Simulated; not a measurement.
# LuGe2, PBE with spin-orbit coupling: a self-consistent calculation at fixed positions

Program: an electronic-structure code (development build), plane waves with its own PAW datasets. The cell is a known structure type with other elements put in, then strained and with its atoms displaced. It was generated, and needn't be a real material.

## Input

Lengths are in Å, energies in eV and positions fractional. Keys for the starting density, mixing and convergence are left out.

```yaml
crystal:
  lattice:
    - [3.907802, 0.061819, 0.015906]
    - [-1.900364, 3.196682, -0.033447]
    - [0.021484, -0.03976, 5.091725]
  atoms:
    - { symbol: Lu, position: [0.986101, 0.992515, 0.999483] }
    - { symbol: Ge, position: [0.347607, 0.668294, 0.394209] }
    - { symbol: Ge, position: [0.646818, 0.32056, 0.612635] }
kpoints:
  mp_grid: { grid: [5, 6, 4], shift: [0.5, 0.5, 0.0] }
magnetization:
  noncollinear: true
  spin_orbit: true
scf:
  occupations: { method: fermi_dirac }
hamiltonian:
  pseudopotentials: { kind: paw_fr }
  xc: pbe
basis:
  ecutwfc: 420
```

## Result

- Free energy: -23340.1736 eV per cell, -7780.0579 eV per atom (its zero depends on the PAW datasets)
- Energy extrapolated to zero smearing: -23340.1342 eV per cell
- Valence electrons: 53
- k-points at the start of the run: 60
- Spin: spinor wavefunctions, with every site's spin moment under 0.01 μB

Electrons near each atom are the smooth valence density's integral over a sphere (radii in Å: Lu 1.40, Ge 1.40). The spheres may overlap, only waves up to 11 Å⁻¹ are summed, and the values aren't ionic charges.

| Atom | Electrons |
|---|---|
| Lu 1 | 22.85 |
| Ge 2 | 13.16 |
| Ge 3 | 13.17 |

Long-wave Fourier components of the smooth valence density, as the integral over the cell of the density times exp(-iG·r), in electrons:

| h k l | d, Å | Re | Im |
|---|---|---|---|
| 0 0 1 | 5.091 | 2.77 | 0.47 |
| 1 0 0 | 3.391 | 5.98 | 1.39 |
| 1 -1 0 | 3.294 | 8.90 | 0.89 |
| 0 1 0 | 3.226 | 8.48 | 0.51 |
| 1 0 -1 | 2.823 | 34.5 | 2.09 |
| 1 0 1 | 2.821 | 15.4 | 1.50 |
| 1 -1 1 | 2.785 | 33.3 | 0.05 |
| 1 -1 -1 | 2.747 | 12.1 | 0.59 |
| 0 1 -1 | 2.745 | 12.4 | 0.49 |
| 0 1 1 | 2.706 | 32.7 | 1.03 |
| 0 0 2 | 2.546 | 18.8 | -0.04 |
| 1 0 -2 | 2.037 | -0.58 | 0.21 |
| 1 0 2 | 2.035 | 22.7 | 0.94 |
| 1 -1 2 | 2.030 | -1.34 | 1.45 |

This state isn't known to be the ground state.
